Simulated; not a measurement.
# Cs3Br6Lu, CAM-B3LYP: a self-consistent calculation at fixed positions

Program: an electronic-structure code (development build), plane waves with its own PAW datasets. The cell is a known structure type with other elements put in, then strained and with its atoms displaced. It was generated, and needn't be a real material.

## Input

Lengths are in Å, energies in eV and positions fractional. Keys for the starting density, mixing and convergence are left out.

```yaml
crystal:
  lattice:
    - [-0.065555, 5.751855, 5.837822]
    - [5.814118, 0.020625, 5.751642]
    - [5.781071, 5.632628, 0.053672]
  atoms:
    - { symbol: Cs, position: [0.243423, 0.24594, 0.261282] }
    - { symbol: Cs, position: [0.75418, 0.748634, 0.737167] }
    - { symbol: Cs, position: [0.499874, 0.504228, 0.518141] }
    - { symbol: Br, position: [0.228602, 0.767621, 0.744926] }
    - { symbol: Br, position: [0.768887, 0.227176, 0.770412] }
    - { symbol: Br, position: [0.755362, 0.241621, 0.234005] }
    - { symbol: Br, position: [0.245001, 0.74835, 0.235859] }
    - { symbol: Br, position: [0.765007, 0.757621, 0.230201] }
    - { symbol: Br, position: [0.234679, 0.240668, 0.764451] }
    - { symbol: Lu, position: [0.994829, 0.992245, 0.01785] }
kpoints:
  mp_grid: { grid: [2, 2, 2], shift: [0, 0, 0] }
magnetization:
  spin_polarized: false
scf:
  occupations: { method: fermi_dirac }
hamiltonian:
  pseudopotentials: { kind: paw }
  xc: cam_b3lyp
basis:
  ecutwfc: 420
```

## Result

The hybrid ran on the mesh above. Its free energy and density were then corrected to a 3×3×3 mesh, by adding the change that a BLYP run showed between the two meshes.

- Free energy: -48644.3466 eV per cell, -4864.4347 eV per atom (its zero depends on the PAW datasets)
- Valence electrons: 94
- k-points at the start of the run: 8
- Spin: not polarised

Electrons near each atom are the smooth valence density's integral over a sphere (radii in Å: Cs 1.40, Br 1.40, Lu 1.40). The spheres may overlap, only waves up to 11 Å⁻¹ are summed, and the values aren't ionic charges.

| Atom | Electrons |
|---|---|
| Cs 1 | 6.66 |
| Cs 2 | 6.65 |
| Cs 3 | 6.84 |
| Br 4 | 6.18 |
| Br 5 | 6.21 |
| Br 6 | 6.17 |
| Br 7 | 6.19 |
| Br 8 | 6.20 |
| Br 9 | 6.16 |
| Lu 10 | 22.77 |

Long-wave Fourier components of the smooth valence density, as its integral over the cell times exp(-iG·r), in electrons:

| h k l | d, Å | Re | Im |
|---|---|---|---|
| 1 0 0 | 6.755 | 19.1 | 0.71 |
| 1 1 1 | 6.654 | 18.3 | 0.36 |
| 0 1 0 | 6.620 | 18.0 | 1.28 |
| 0 0 1 | 6.569 | 17.4 | -1.64 |
| 0 1 1 | 5.830 | 26.9 | -2.09 |
| 1 1 0 | 5.766 | 27.0 | 1.85 |
| 1 0 1 | 5.680 | 26.8 | -0.40 |
| 1 0 -1 | 4.111 | 25.1 | 3.51 |
| 1 -1 0 | 4.103 | 25.4 | 0.05 |
| 2 1 1 | 4.097 | 25.3 | 0.99 |
| 1 2 1 | 4.089 | 25.1 | 0.02 |
| 1 1 2 | 4.034 | 24.9 | -4.63 |
| 0 1 -1 | 3.998 | 24.7 | 2.10 |
| 1 -1 -1 | 3.534 | 13.6 | 1.19 |

This state isn't known to be the ground state.
